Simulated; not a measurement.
# Pb4Mg4Ba2, PBEsol: a self-consistent calculation at fixed positions

Program: an electronic-structure code (development build), plane waves with its own PAW datasets. The cell is strained, with displaced atoms. It was generated, and needn't be a real material.

## Input

Lengths are in Å, energies in eV and positions fractional. Keys for the starting density, mixing and convergence are left out.

```yaml
crystal:
  lattice:
    - [5.078231, 0.013527, 0.050405]
    - [0.013527, 5.055721, -0.013271]
    - [0.122081, -0.032143, 12.417216]
  atoms:
    - { symbol: Pb, position: [0.000631, 0.503043, 0.866884] }
    - { symbol: Pb, position: [0.51036, 0.056665, 0.149408] }
    - { symbol: Mg, position: [0.984112, 0.991569, 0.026567] }
    - { symbol: Mg, position: [0.435119, 0.513731, 0.994007] }
    - { symbol: Mg, position: [0.002408, 0.527933, 0.637705] }
    - { symbol: Mg, position: [0.504924, 0.017086, 0.384442] }
    - { symbol: Ba, position: [0.045152, 0.444615, 0.253571] }
    - { symbol: Ba, position: [0.498901, 0.017621, 0.749307] }
    - { symbol: Pb, position: [0.00819, 0.065162, 0.469026] }
    - { symbol: Pb, position: [0.514801, 0.499876, 0.493862] }
kpoints:
  mp_grid: { grid: [4, 4, 2], shift: [0.0, 0.5, 0.5] }
magnetization:
  spin_polarized: false
scf:
  occupations: { method: cold, width: 0.1798 }
  lower_state_search: "off"
hamiltonian:
  pseudopotentials: { kind: paw }
  xc: pbesol
basis:
  ecutwfc: 420
```

## Result

- Free energy: -66396.0303 eV per cell, -6639.6030 eV per atom (its zero depends on the PAW datasets)
- Energy extrapolated to zero smearing: -66396.0318 eV per cell
- Valence electrons: 116
- k-points at the start of the run: 16
- Spin: not polarised

Electrons near each atom are the smooth valence density's integral over a sphere (radii in Å: Pb 1.40, Mg 1.40, Ba 1.40). The spheres may overlap, only waves up to 11 Å⁻¹ are summed, and the values aren't ionic charges.

| Atom | Electrons |
|---|---|
| Pb 1 | 12.16 |
| Pb 2 | 12.17 |
| Mg 3 | 8.80 |
| Mg 4 | 8.82 |
| Mg 5 | 8.83 |
| Mg 6 | 9.06 |
| Ba 7 | 7.38 |
| Ba 8 | 7.32 |
| Pb 9 | 12.15 |
| Pb 10 | 12.10 |

Long-wave Fourier components of the smooth valence density, as its integral over the cell times exp(-iG·r), in electrons:

| h k l | d, Å | Re | Im |
|---|---|---|---|
| 0 0 1 | 12.415 | -4.16 | -4.30 |
| 0 0 2 | 6.208 | 20.1 | 3.99 |
| 1 0 0 | 5.077 | 0.47 | -3.15 |
| 0 1 0 | 5.056 | -1.15 | -9.21 |
| 1 0 1 | 4.732 | 1.67 | 10.6 |
| 0 1 -1 | 4.691 | 5.98 | 22.2 |
| 0 1 1 | 4.674 | -8.10 | -16.2 |
| 1 0 -1 | 4.667 | 2.88 | -15.9 |
| 0 0 3 | 4.138 | -8.47 | -9.20 |
| 1 0 2 | 3.969 | 0.41 | 2.57 |
| 0 1 -2 | 3.930 | -2.05 | 4.01 |
| 0 1 2 | 3.910 | -1.13 | -2.88 |
| 1 0 -2 | 3.893 | -1.52 | -3.61 |
| 1 1 0 | 3.592 | -9.37 | 5.30 |

This state isn't known to be the ground state.
